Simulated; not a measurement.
# Fe2C2O6, r2SCAN0: a self-consistent calculation at fixed positions

Program: an electronic-structure code (development build), plane waves with its own PAW datasets. The cell matches entry 9015260 of the Crystallography Open Database, at 1.007 times its volume per atom.

## Input

Lengths are in Å, energies in eV and positions fractional. Keys for the starting density, mixing and convergence are left out.

```yaml
crystal:
  lattice:
    - [2.268567, 3.929267, 0.0]
    - [-2.268567, 3.929267, 0.0]
    - [0.0, -2.619511, 4.533457]
  atoms:
    - { symbol: Fe, position: [0.0, 0.0, 0.0] }
    - { symbol: Fe, position: [0.5, 0.5, 0.5] }
    - { symbol: C, position: [0.25, 0.25, 0.75] }
    - { symbol: C, position: [0.75, 0.75, 0.25] }
    - { symbol: O, position: [0.5288, 0.9712, 0.75] }
    - { symbol: O, position: [0.25, 0.5288, 0.75] }
    - { symbol: O, position: [0.9712, 0.25, 0.75] }
    - { symbol: O, position: [0.4712, 0.0288, 0.25] }
    - { symbol: O, position: [0.75, 0.4712, 0.25] }
    - { symbol: O, position: [0.0288, 0.75, 0.25] }
kpoints:
  mp_grid: { grid: [3, 3, 3], shift: [0, 0, 0] }
magnetization:
  spin_polarized: false
scf:
  occupations: { method: fermi_dirac }
hamiltonian:
  pseudopotentials: { kind: paw }
  xc: r2scan0
basis:
  ecutwfc: 500
```

## Result

The hybrid ran on the mesh above. Its free energy and density were then corrected to a 5×5×4 mesh, by adding the change that an r2SCAN run showed between the two meshes.

- Free energy: -12877.4651 eV per cell, -1287.7465 eV per atom (its zero depends on the PAW datasets)
- Valence electrons: 76
- k-points at the start of the run: 6
- Spin: not polarised

Electrons near each atom are the smooth valence density's integral over a sphere (radii in Å: Fe 1.40, C 1.06, O 0.95). The spheres may overlap, only waves up to 11 Å⁻¹ are summed, and the values aren't ionic charges.

| Atom | Electrons |
|---|---|
| Fe 1 | 16.15 |
| Fe 2 | 16.15 |
| C 3 | 6.20 |
| C 4 | 6.20 |
| O 5 | 6.11 |
| O 6 | 6.11 |
| O 7 | 6.11 |
| O 8 | 6.11 |
| O 9 | 6.11 |
| O 10 | 6.11 |

Long-wave Fourier components of the smooth valence density, as its integral over the cell times exp(-iG·r), in electrons:

| h k l | d, Å | Re | Im |
|---|---|---|---|
| 1 1 0 | 3.402 | 13.7 | 0.00 |
| 0 1 -1 | 3.402 | 13.7 | 0.00 |
| 1 0 -1 | 3.402 | 13.7 | 0.00 |
| 0 1 1 | 2.571 | 29.1 | 0.00 |
| 1 0 1 | 2.571 | 29.1 | 0.00 |
| 1 1 -2 | 2.571 | 29.1 | 0.00 |
| 1 2 -1 | 2.269 | 12.3 | 0.00 |
| 1 -1 0 | 2.269 | 12.3 | 0.00 |
| 2 1 -1 | 2.269 | 12.3 | 0.00 |
| 0 0 2 | 2.267 | -5.15 | 0.00 |
| 1 2 0 | 2.029 | -14.4 | 0.00 |
| 1 2 -2 | 2.029 | 14.4 | 0.00 |
| 2 1 0 | 2.029 | 14.4 | 0.00 |
| 1 -1 1 | 2.029 | -14.4 | 0.00 |

This state isn't known to be the ground state.
